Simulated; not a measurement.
# RhN4H12, a composed functional: a self-consistent calculation at fixed positions

Program: an electronic-structure code (development build), plane waves with its own PAW datasets. The system is an isolated atom, molecule or cluster in a periodic box.

## Input

Lengths are in Å, energies in eV and positions fractional. Keys for the starting density, mixing and convergence are left out.

```yaml
crystal:
  lattice:
    - [16.286359, 0.0, 0.0]
    - [0.0, 14.222452, 0.0]
    - [0.0, 0.0, 16.347679]
  atoms:
    - { symbol: Rh, position: [0.49865903, 0.487260412, 0.497799488] }
    - { symbol: "N", position: [0.603431458, 0.521477999, 0.4419962] }
    - { symbol: H, position: [0.603285342, 0.589049362, 0.418321258] }
    - { symbol: H, position: [0.650066795, 0.516563469, 0.480114777] }
    - { symbol: H, position: [0.613638302, 0.476774634, 0.39319145] }
    - { symbol: "N", position: [0.450427013, 0.445938212, 0.382360938] }
    - { symbol: H, position: [0.423530183, 0.50680645, 0.352770638] }
    - { symbol: H, position: [0.498184089, 0.419949929, 0.3486206] }
    - { symbol: H, position: [0.409819295, 0.40113569, 0.393691353] }
    - { symbol: "N", position: [0.38794304, 0.45400056, 0.550162582] }
    - { symbol: H, position: [0.349933205, 0.51302801, 0.547822354] }
    - { symbol: H, position: [0.363205229, 0.400714153, 0.51893548] }
    - { symbol: H, position: [0.398674591, 0.434793448, 0.607543788] }
    - { symbol: "N", position: [0.540975344, 0.527539748, 0.604153183] }
    - { symbol: H, position: [0.530303278, 0.599285847, 0.614383281] }
    - { symbol: H, position: [0.516963914, 0.491041464, 0.6513794] }
    - { symbol: H, position: [0.602634033, 0.521148479, 0.607690679] }
kpoints:
  mp_grid: { grid: [1, 1, 1], shift: [0.0, 0.0, 0.0] }
magnetization:
  spin_polarized: false
scf:
  occupations: { method: gaussian, width: 0.0404 }
  lower_state_search: "off"
hamiltonian:
  pseudopotentials: { kind: paw }
  xc: { exchange: rpw86, correlation: pbe }
basis:
  ecutwfc: 420
```

## Result

- Free energy: -8195.1278 eV per cell, -482.0663 eV per atom (its zero depends on the PAW datasets)
- Energy extrapolated to zero smearing: -8195.1164 eV per cell
- Valence electrons: 49
- k-points at the start of the run: 1
- Spin: not polarised

Electrons near each atom are the smooth valence density's integral over a sphere (radii in Å: Rh 1.40, N 1.02, H 0.66). The spheres may overlap, only waves up to 11 Å⁻¹ are summed, and the values aren't ionic charges.

| Atom | Electrons |
|---|---|
| Rh 1 | 16.75 |
| N 2 | 5.55 |
| H 3 | 0.93 |
| H 4 | 1.03 |
| H 5 | 0.93 |
| N 6 | 5.51 |
| H 7 | 0.84 |
| H 8 | 0.95 |
| H 9 | 1.13 |
| N 10 | 5.54 |
| H 11 | 0.91 |
| H 12 | 1.00 |
| H 13 | 1.01 |
| N 14 | 5.55 |
| H 15 | 0.91 |
| H 16 | 0.98 |
| H 17 | 0.98 |

Long-wave Fourier components of the smooth valence density, as its integral over the cell times exp(-iG·r), in electrons:

| h k l | d, Å | Re | Im |
|---|---|---|---|
| 0 0 1 | 16.348 | -42.8 | -1.10 |
| 1 0 0 | 16.286 | -43.3 | -0.78 |
| 0 1 0 | 14.223 | -46.2 | -3.62 |
| 1 0 1 | 11.538 | 38.3 | 1.63 |
| 1 0 -1 | 11.538 | 37.4 | -0.32 |
| 0 1 1 | 10.730 | 39.0 | 3.98 |
| 0 1 -1 | 10.730 | 42.1 | 2.19 |
| 1 1 0 | 10.713 | 37.7 | 3.61 |
| 1 -1 0 | 10.713 | 44.3 | -2.68 |
| 1 1 1 | 8.960 | -31.9 | -3.78 |
| 1 1 -1 | 8.960 | -34.3 | -2.32 |
| 1 -1 1 | 8.960 | -40.8 | 1.45 |
| 1 -1 -1 | 8.960 | -36.7 | 3.13 |
| 0 0 2 | 8.174 | 28.2 | 1.18 |

This state isn't known to be the ground state.
